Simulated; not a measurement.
# C15, PBE: a self-consistent calculation at fixed positions

Program: an electronic-structure code (development build), plane waves with its own PAW datasets. The cell is a crystal's, with a point defect. It was generated, and needn't be a real material.

## Input

Lengths are in Å, energies in eV and positions fractional. Keys for the starting density, mixing and convergence are left out.

```yaml
crystal:
  lattice:
    - [0.0, 3.61760369, 3.61760369]
    - [3.61760369, 0.0, 3.61760369]
    - [3.61760369, 3.61760369, 0.0]
  atoms:
    - { symbol: C, position: [0.0, 0.0, 0.5] }
    - { symbol: C, position: [0.0, 0.5, 0.0] }
    - { symbol: C, position: [0.0, 0.5, 0.5] }
    - { symbol: C, position: [0.5, 0.0, 0.0] }
    - { symbol: C, position: [0.5, 0.0, 0.5] }
    - { symbol: C, position: [0.5, 0.5, 0.0] }
    - { symbol: C, position: [0.5, 0.5, 0.5] }
    - { symbol: C, position: [0.135918045, 0.135918045, 0.135918045], spin: 0.5 }
    - { symbol: C, position: [0.135918045, 0.135918045, 0.592245865], spin: 0.5 }
    - { symbol: C, position: [0.135918045, 0.592245865, 0.135918045], spin: 0.5 }
    - { symbol: C, position: [0.125, 0.625, 0.625] }
    - { symbol: C, position: [0.592245865, 0.135918045, 0.135918045], spin: 0.5 }
    - { symbol: C, position: [0.625, 0.125, 0.625] }
    - { symbol: C, position: [0.625, 0.625, 0.125] }
    - { symbol: C, position: [0.625, 0.625, 0.625] }
kpoints:
  mp_grid: { grid: [4, 4, 4], shift: [0.0, 0.0, 0.0] }
magnetization:
  spin_polarized: true
scf:
  occupations: { method: fermi_dirac, width: 0.0308 }
hamiltonian:
  pseudopotentials: { kind: paw }
  xc: pbe
basis:
  ecutwfc: 420
```

## Result

- Free energy: -3756.7098 eV per cell, -250.4473 eV per atom (its zero depends on the PAW datasets)
- Energy extrapolated to zero smearing: -3756.7060 eV per cell
- Valence electrons: 60
- k-points at the start of the run: 8
- Spin: collinear, with every site's spin moment under 0.01 μB

Electrons near each atom are the smooth valence density's integral over a sphere (radii in Å: C 1.06). The spheres may overlap, only waves up to 11 Å⁻¹ are summed, and the values aren't ionic charges.

| Atom | Electrons |
|---|---|
| C 1 | 4.65 |
| C 2 | 4.65 |
| C 3 | 4.65 |
| C 4 | 4.65 |
| C 5 | 4.65 |
| C 6 | 4.65 |
| C 7 | 4.58 |
| C 8 | 4.36 |
| C 9 | 4.36 |
| C 10 | 4.36 |
| C 11 | 4.56 |
| C 12 | 4.36 |
| C 13 | 4.56 |
| C 14 | 4.56 |
| C 15 | 4.56 |

Long-wave Fourier components of the smooth valence density, as its integral over the cell times exp(-iG·r), in electrons:

| h k l | d, Å | Re | Im |
|---|---|---|---|
| 0 1 0 | 4.177 | -3.69 | -0.87 |
| 1 0 0 | 4.177 | -3.69 | -0.87 |
| 1 1 1 | 4.177 | -3.69 | 0.87 |
| 0 0 1 | 4.177 | -3.69 | -0.87 |
| 0 1 1 | 3.618 | -4.06 | 0.00 |
| 1 0 1 | 3.618 | -4.06 | 0.00 |
| 1 1 0 | 3.618 | -4.06 | 0.00 |
| 0 1 -1 | 2.558 | -1.72 | 0.00 |
| 1 0 -1 | 2.558 | -1.72 | 0.00 |
| 1 1 2 | 2.558 | -1.72 | 0.00 |
| 1 2 1 | 2.558 | -1.72 | 0.00 |
| 1 -1 0 | 2.558 | -1.72 | 0.00 |
| 2 1 1 | 2.558 | -1.72 | 0.00 |
| 0 1 2 | 2.182 | -1.49 | 0.31 |

This state isn't known to be the ground state.
